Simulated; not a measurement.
# In2AsKO4, r2SCAN: a self-consistent calculation at fixed positions

Program: an electronic-structure code (development build), plane waves with its own PAW datasets. The cell is a known structure type with other elements put in, at an estimated volume. It was generated, and needn't be a real material.

## Input

Lengths are in Å, energies in eV and positions fractional. Keys for the starting density, mixing and convergence are left out.

```yaml
crystal:
  lattice:
    - [-3.028048, 3.028048, 3.632447]
    - [3.028048, -3.028048, 3.632447]
    - [3.028048, 3.028048, -3.632447]
  atoms:
    - { symbol: In, position: [0.25, 0.75, 0.5] }
    - { symbol: In, position: [0.75, 0.25, 0.5] }
    - { symbol: As, position: [0.0, 0.0, 0.0] }
    - { symbol: K, position: [0.5, 0.5, 0.0] }
    - { symbol: O, position: [0.0315, 0.6965, 0.0] }
    - { symbol: O, position: [0.3035, 0.3035, 0.335] }
    - { symbol: O, position: [0.6965, 0.0315, 0.0] }
    - { symbol: O, position: [0.9685, 0.9685, 0.665] }
kpoints:
  mp_grid: { grid: [4, 4, 4], shift: [0.5, 0.5, 0.5] }
magnetization:
  spin_polarized: false
scf:
  occupations: { method: gaussian, width: 0.2793 }
  lower_state_search: "off"
hamiltonian:
  pseudopotentials: { kind: paw }
  xc: r2scan
basis:
  ecutwfc: 500
```

## Result

- Free energy: -19903.9607 eV per cell, -2487.9951 eV per atom (its zero depends on the PAW datasets)
- Energy extrapolated to zero smearing: -19903.9472 eV per cell
- Valence electrons: 74
- k-points at the start of the run: 11
- Spin: not polarised

Electrons near each atom are the smooth valence density's integral over a sphere (radii in Å: In 1.40, As 1.40, K 1.40, O 0.95). The spheres may overlap, only waves up to 11 Å⁻¹ are summed, and the values aren't ionic charges.

| Atom | Electrons |
|---|---|
| In 1 | 11.38 |
| In 2 | 11.38 |
| As 3 | 16.14 |
| K 4 | 7.85 |
| O 5 | 5.74 |
| O 6 | 5.74 |
| O 7 | 5.74 |
| O 8 | 5.74 |

Long-wave Fourier components of the smooth valence density, as its integral over the cell times exp(-iG·r), in electrons:

| h k l | d, Å | Re | Im |
|---|---|---|---|
| 0 1 0 | 4.652 | 12.4 | 0.00 |
| 0 1 -1 | 4.652 | 12.4 | 0.00 |
| 1 0 0 | 4.652 | 12.4 | 0.00 |
| 1 0 -1 | 4.652 | 12.4 | 0.00 |
| 0 0 1 | 4.282 | 4.02 | 0.00 |
| 1 -1 0 | 4.282 | 4.02 | 0.00 |
| 1 1 -1 | 3.632 | -3.34 | 0.00 |
| 1 -1 1 | 3.028 | 21.1 | 0.00 |
| 1 -1 -1 | 3.028 | 21.1 | 0.00 |
| 0 2 -1 | 2.770 | 27.4 | -12.8 |
| 1 1 0 | 2.770 | 27.4 | 12.8 |
| 1 1 -2 | 2.770 | 27.4 | 12.8 |
| 2 0 -1 | 2.770 | 27.4 | -12.8 |
| 0 1 1 | 2.538 | 1.87 | 9.04 |

This state isn't known to be the ground state.
